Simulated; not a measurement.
# ReCs2Cl6, PBE +U: a self-consistent calculation at fixed positions

Program: an electronic-structure code (development build), plane waves with its own PAW datasets. The cell is a known structure type with other elements put in, at an estimated volume. It was generated, and needn't be a real material.

## Input

Lengths are in Å, energies in eV and positions fractional. Keys for the starting density, mixing and convergence are left out.

```yaml
crystal:
  lattice:
    - [0.0, 5.34636404, 5.34636404]
    - [5.34636404, 0.0, 5.34636404]
    - [5.34636404, 5.34636404, 0.0]
  atoms:
    - { symbol: Re, position: [0.0, 0.0, 0.0], spin: 3.0 }
    - { symbol: Cs, position: [0.25, 0.25, 0.25] }
    - { symbol: Cs, position: [0.75, 0.75, 0.75] }
    - { symbol: Cl, position: [0.778566511, 0.221433489, 0.221433489] }
    - { symbol: Cl, position: [0.221433489, 0.778566511, 0.778566511] }
    - { symbol: Cl, position: [0.221433489, 0.778566511, 0.221433489] }
    - { symbol: Cl, position: [0.778566511, 0.221433489, 0.778566511] }
    - { symbol: Cl, position: [0.221433489, 0.221433489, 0.778566511] }
    - { symbol: Cl, position: [0.778566511, 0.778566511, 0.221433489] }
kpoints:
  mp_grid: { grid: [3, 3, 3], shift: [0.0, 0.0, 0.0] }
magnetization:
  spin_polarized: true
scf:
  occupations: { method: fermi_dirac, width: 0.0191 }
hamiltonian:
  pseudopotentials: { kind: paw }
  xc: pbe
  hubbard:
    projectors: all-electron-ortho-atomic
    sites: [{ species: Re, l: d, u_eff: 3.16 }]
basis:
  ecutwfc: 420
```

## Result

- Free energy: -28696.4223 eV per cell, -3188.4914 eV per atom (its zero depends on the PAW datasets)
- Energy extrapolated to zero smearing: -28696.4223 eV per cell
- Valence electrons: 75
- k-points at the start of the run: 4
- Spin: collinear
- Total spin moment of the cell: about 3.0 μB

Electrons near each atom are the smooth valence density's integral over a sphere (radii in Å: Re 1.40, Cs 1.40, Cl 1.28). The spheres may overlap, only waves up to 11 Å⁻¹ are summed, and the values aren't ionic charges. The spin moments are the program's own, from other spheres that don't overlap.

| Atom | Electrons | Spin moment, μB |
|---|---|---|
| Re 1 | 13.53 | 1.90 |
| Cs 2 | 6.67 | 0.01 |
| Cs 3 | 6.67 | 0.01 |
| Cl 4 | 6.26 | 0.03 |
| Cl 5 | 6.26 | 0.03 |
| Cl 6 | 6.26 | 0.03 |
| Cl 7 | 6.26 | 0.03 |
| Cl 8 | 6.26 | 0.03 |
| Cl 9 | 6.26 | 0.03 |

Eigenvalues of the Hubbard occupation matrices (spin up; spin down):

- Re 1 5d: 0.47 0.47 0.99 0.99 0.99; 0.18 0.18 0.18 0.39 0.39

Long-wave Fourier components of the smooth valence density, as its integral over the cell times exp(-iG·r), in electrons:

| h k l | d, Å | Re | Im |
|---|---|---|---|
| 0 0 1 | 6.173 | 19.0 | 0.00 |
| 0 1 0 | 6.173 | 19.0 | 0.00 |
| 1 0 0 | 6.173 | 19.0 | 0.00 |
| 1 1 1 | 6.173 | 19.0 | 0.00 |
| 0 1 1 | 5.346 | 11.9 | 0.00 |
| 1 0 1 | 5.346 | 11.9 | 0.00 |
| 1 1 0 | 5.346 | 11.9 | 0.00 |
| 0 1 -1 | 3.780 | 10.5 | 0.00 |
| 1 0 -1 | 3.780 | 10.5 | 0.00 |
| 1 1 2 | 3.780 | 10.5 | 0.00 |
| 1 2 1 | 3.780 | 10.5 | 0.00 |
| 1 -1 0 | 3.780 | 10.5 | 0.00 |
| 2 1 1 | 3.780 | 10.5 | 0.00 |
| 0 1 2 | 3.224 | 7.40 | 0.00 |

This state isn't known to be the ground state.
